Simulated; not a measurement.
# H4Si3Zr4, a composed functional: a self-consistent calculation at fixed positions

Program: an electronic-structure code (development build), plane waves with its own PAW datasets. The cell is a crystal's, with a point defect. It was generated, and needn't be a real material.

## Input

Lengths are in Å, energies in eV and positions fractional. Keys for the starting density, mixing and convergence are left out.

```yaml
crystal:
  lattice:
    - [6.325017, -0.00035, -0.027122]
    - [-0.000175, 3.165789, 0.002191]
    - [3.131686, 0.004806, 7.200686]
  atoms:
    - { symbol: H, position: [0.150804, 0.577853, 0.668092] }
    - { symbol: H, position: [0.687401, 0.495086, 0.611428] }
    - { symbol: H, position: [0.054612, 0.947556, 0.385768] }
    - { symbol: H, position: [0.575309, 0.981617, 0.370581] }
    - { symbol: Si, position: [0.983048, 0.996177, 0.987475] }
    - { symbol: Si, position: [0.469273, 0.965858, 0.010603] }
    - { symbol: Si, position: [0.766929, 0.545412, 0.015164] }
    - { symbol: Zr, position: [0.355976, 0.522507, 0.269403] }
    - { symbol: Zr, position: [0.852684, 0.480152, 0.260998] }
    - { symbol: Zr, position: [0.388689, 0.956965, 0.739723] }
    - { symbol: Zr, position: [0.886283, 0.96004, 0.745182] }
kpoints:
  mp_grid: { grid: [3, 6, 3], shift: [0.0, 0.5, 0.5] }
magnetization:
  spin_polarized: false
scf:
  occupations: { method: cold, width: 0.0413 }
  lower_state_search: "off"
hamiltonian:
  pseudopotentials: { kind: paw }
  xc: { exchange: { pbe: 0.64, slater: 0.36 }, correlation: lyp }
basis:
  ecutwfc: 420
```

## Result

- Free energy: -18433.2586 eV per cell, -1675.7508 eV per atom (its zero depends on the PAW datasets)
- Energy extrapolated to zero smearing: -18433.2586 eV per cell
- Valence electrons: 64
- k-points at the start of the run: 27
- Spin: not polarised

Electrons near each atom are the smooth valence density's integral over a sphere (radii in Å: H 0.66, Si 1.40, Zr 1.40). The spheres may overlap, only waves up to 11 Å⁻¹ are summed, and the values aren't ionic charges.

| Atom | Electrons |
|---|---|
| H 1 | 0.66 |
| H 2 | 0.61 |
| H 3 | 0.62 |
| H 4 | 0.62 |
| Si 5 | 4.80 |
| Si 6 | 4.12 |
| Si 7 | 5.09 |
| Zr 8 | 10.36 |
| Zr 9 | 10.50 |
| Zr 10 | 10.25 |
| Zr 11 | 10.66 |

Long-wave Fourier components of the smooth valence density, as its integral over the cell times exp(-iG·r), in electrons:

| h k l | d, Å | Re | Im |
|---|---|---|---|
| 0 0 1 | 7.214 | 4.45 | -0.07 |
| 1 0 0 | 5.811 | 0.34 | 3.22 |
| 1 0 1 | 5.775 | 1.35 | 3.72 |
| 1 0 -1 | 3.844 | 0.29 | 1.40 |
| 1 0 2 | 3.813 | 0.74 | 2.10 |
| 0 0 2 | 3.607 | -23.6 | 1.19 |
| 0 1 0 | 3.166 | 1.15 | 4.91 |
| 2 0 1 | 3.162 | 1.23 | 5.16 |
| 2 0 0 | 2.905 | 0.09 | 21.4 |
| 0 1 1 | 2.900 | -1.36 | 20.8 |
| 0 1 -1 | 2.897 | 4.46 | -20.7 |
| 2 0 2 | 2.887 | 1.15 | -19.7 |
| 1 -1 0 | 2.781 | -1.19 | -0.33 |
| 1 1 0 | 2.779 | 1.26 | -1.88 |

This state isn't known to be the ground state.
